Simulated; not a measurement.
# Dy2H4, PBE +U: a self-consistent calculation at fixed positions

Program: an electronic-structure code (development build), plane waves with its own PAW datasets. The cell is strained, with displaced atoms. It was generated, and needn't be a real material.

## Input

Lengths are in Å, energies in eV and positions fractional. Keys for the starting density, mixing and convergence are left out.

```yaml
crystal:
  lattice:
    - [-2.659938, 0.026173, 2.694689]
    - [2.604824, 0.02443, 2.639574]
    - [-0.001743, 5.313234, 0.050604]
  atoms:
    - { symbol: Dy, position: [0.035697, 0.000909, 0.010619], spin: 5.0 }
    - { symbol: Dy, position: [0.532486, 0.50847, 0.502852], spin: -5.0 }
    - { symbol: H, position: [0.988564, 0.511923, 0.256587] }
    - { symbol: H, position: [0.469047, 0.003656, 0.763638] }
    - { symbol: H, position: [0.01097, 0.501165, 0.735286] }
    - { symbol: H, position: [0.493033, 0.041682, 0.266943] }
kpoints:
  mp_grid: { grid: [5, 5, 4], shift: [0.0, 0.5, 0.0] }
magnetization:
  spin_polarized: true
scf:
  occupations: { method: fermi_dirac }
hamiltonian:
  pseudopotentials: { kind: paw }
  xc: pbe
  hubbard:
    projectors: all-electron-ortho-atomic
    sites: [{ species: Dy, l: f, u_eff: 3.98 }]
basis:
  ecutwfc: 420
```

## Result

- Free energy: -21276.8934 eV per cell, -3546.1489 eV per atom (its zero depends on the PAW datasets)
- Energy extrapolated to zero smearing: -21276.8544 eV per cell
- Valence electrons: 44
- k-points at the start of the run: 51
- Spin: collinear
- Total spin moment of the cell: about 0.0 μB

Electrons near each atom are the smooth valence density's integral over a sphere (radii in Å: Dy 1.40, H 0.66). The spheres may overlap, only waves up to 11 Å⁻¹ are summed, and the values aren't ionic charges. The spin moments are the program's own, from other spheres that don't overlap.

| Atom | Electrons | Spin moment, μB |
|---|---|---|
| Dy 1 | 17.73 | 4.82 |
| Dy 2 | 17.74 | -4.86 |
| H 3 | 0.69 | 0.00 |
| H 4 | 0.68 | 0.00 |
| H 5 | 0.68 | 0.00 |
| H 6 | 0.68 | 0.00 |

Long-wave Fourier components of the smooth valence density, as the integral over the cell of the density times exp(-iG·r), in electrons:

| h k l | d, Å | Re | Im |
|---|---|---|---|
| 0 0 1 | 5.312 | -0.18 | -0.81 |
| 1 0 0 | 3.786 | -0.06 | -0.49 |
| 0 1 0 | 3.708 | -0.01 | 0.51 |
| 1 0 1 | 3.103 | 24.8 | -6.46 |
| 1 0 -1 | 3.063 | 24.6 | -4.33 |
| 0 1 1 | 3.059 | 25.2 | -1.77 |
| 0 1 -1 | 3.022 | 25.2 | 0.31 |
| 1 1 0 | 2.666 | 19.5 | -5.46 |
| 0 0 2 | 2.656 | 20.0 | -1.73 |
| 1 -1 0 | 2.632 | 19.6 | -4.60 |
| 1 1 1 | 2.401 | 0.25 | -0.24 |
| 1 1 -1 | 2.365 | 0.08 | 0.74 |
| 1 -1 1 | 2.359 | -0.35 | -1.17 |
| 1 -1 -1 | 2.358 | 0.23 | -0.16 |

This state isn't known to be the ground state. An open f shell has many self-consistent states, and a run often ends in a higher one.
